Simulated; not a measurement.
# Si4Rb4, PBE: a self-consistent calculation at fixed positions

Program: an electronic-structure code (development build), plane waves with its own PAW datasets. The cell is a known structure type with other elements put in, at an estimated volume. It was generated, and needn't be a real material.

## Input

Lengths are in Å, energies in eV and positions fractional. Keys for the starting density, mixing and convergence are left out.

```yaml
crystal:
  lattice:
    - [9.054304, 0.0, 0.0]
    - [0.0, 4.454002, 0.0]
    - [0.0, 0.0, 6.578478]
  atoms:
    - { symbol: Si, position: [0.038, 0.25, 0.627] }
    - { symbol: Si, position: [0.462, 0.75, 0.127] }
    - { symbol: Si, position: [0.538, 0.25, 0.873] }
    - { symbol: Si, position: [0.962, 0.75, 0.373] }
    - { symbol: Rb, position: [0.1791, 0.25, 0.1169] }
    - { symbol: Rb, position: [0.3209, 0.75, 0.6169] }
    - { symbol: Rb, position: [0.6791, 0.25, 0.3831] }
    - { symbol: Rb, position: [0.8209, 0.75, 0.8831] }
kpoints:
  mp_grid: { grid: [2, 4, 3], shift: [0.0, 0.0, 0.5] }
magnetization:
  spin_polarized: false
scf:
  occupations: { method: methfessel_paxton, width: 0.0627 }
  lower_state_search: "off"
hamiltonian:
  pseudopotentials: { kind: paw }
  xc: pbe
basis:
  ecutwfc: 420
```

## Result

- Free energy: -15608.9344 eV per cell, -1951.1168 eV per atom (its zero depends on the PAW datasets)
- Energy extrapolated to zero smearing: -15608.9341 eV per cell
- Valence electrons: 52
- k-points at the start of the run: 12
- Spin: not polarised

Electrons near each atom are the smooth valence density's integral over a sphere (radii in Å: Si 1.40, Rb 1.40). The spheres may overlap, only waves up to 11 Å⁻¹ are summed, and the values aren't ionic charges.

| Atom | Electrons |
|---|---|
| Si 1 | 2.91 |
| Si 2 | 2.91 |
| Si 3 | 2.91 |
| Si 4 | 2.91 |
| Rb 5 | 7.50 |
| Rb 6 | 7.50 |
| Rb 7 | 7.50 |
| Rb 8 | 7.50 |

Long-wave Fourier components of the smooth valence density, as its integral over the cell times exp(-iG·r), in electrons:

| h k l | d, Å | Re | Im |
|---|---|---|---|
| 1 0 1 | 5.322 | 1.04 | 0.00 |
| 1 0 -1 | 5.322 | 1.04 | 0.00 |
| 2 0 0 | 4.527 | -6.94 | 0.00 |
| 2 0 1 | 3.729 | -8.62 | 0.00 |
| 2 0 -1 | 3.729 | 8.62 | 0.00 |
| 0 1 1 | 3.688 | -8.92 | 0.00 |
| 0 1 -1 | 3.688 | 8.92 | 0.00 |
| 1 1 1 | 3.416 | -12.2 | 0.00 |
| 1 1 -1 | 3.416 | -12.2 | 0.00 |
| 1 -1 1 | 3.416 | 12.2 | 0.00 |
| 1 -1 -1 | 3.416 | 12.2 | 0.00 |
| 0 0 2 | 3.289 | 1.55 | 0.00 |
| 2 1 0 | 3.175 | -16.4 | 0.00 |
| 2 -1 0 | 3.175 | 16.4 | 0.00 |

This state isn't known to be the ground state.
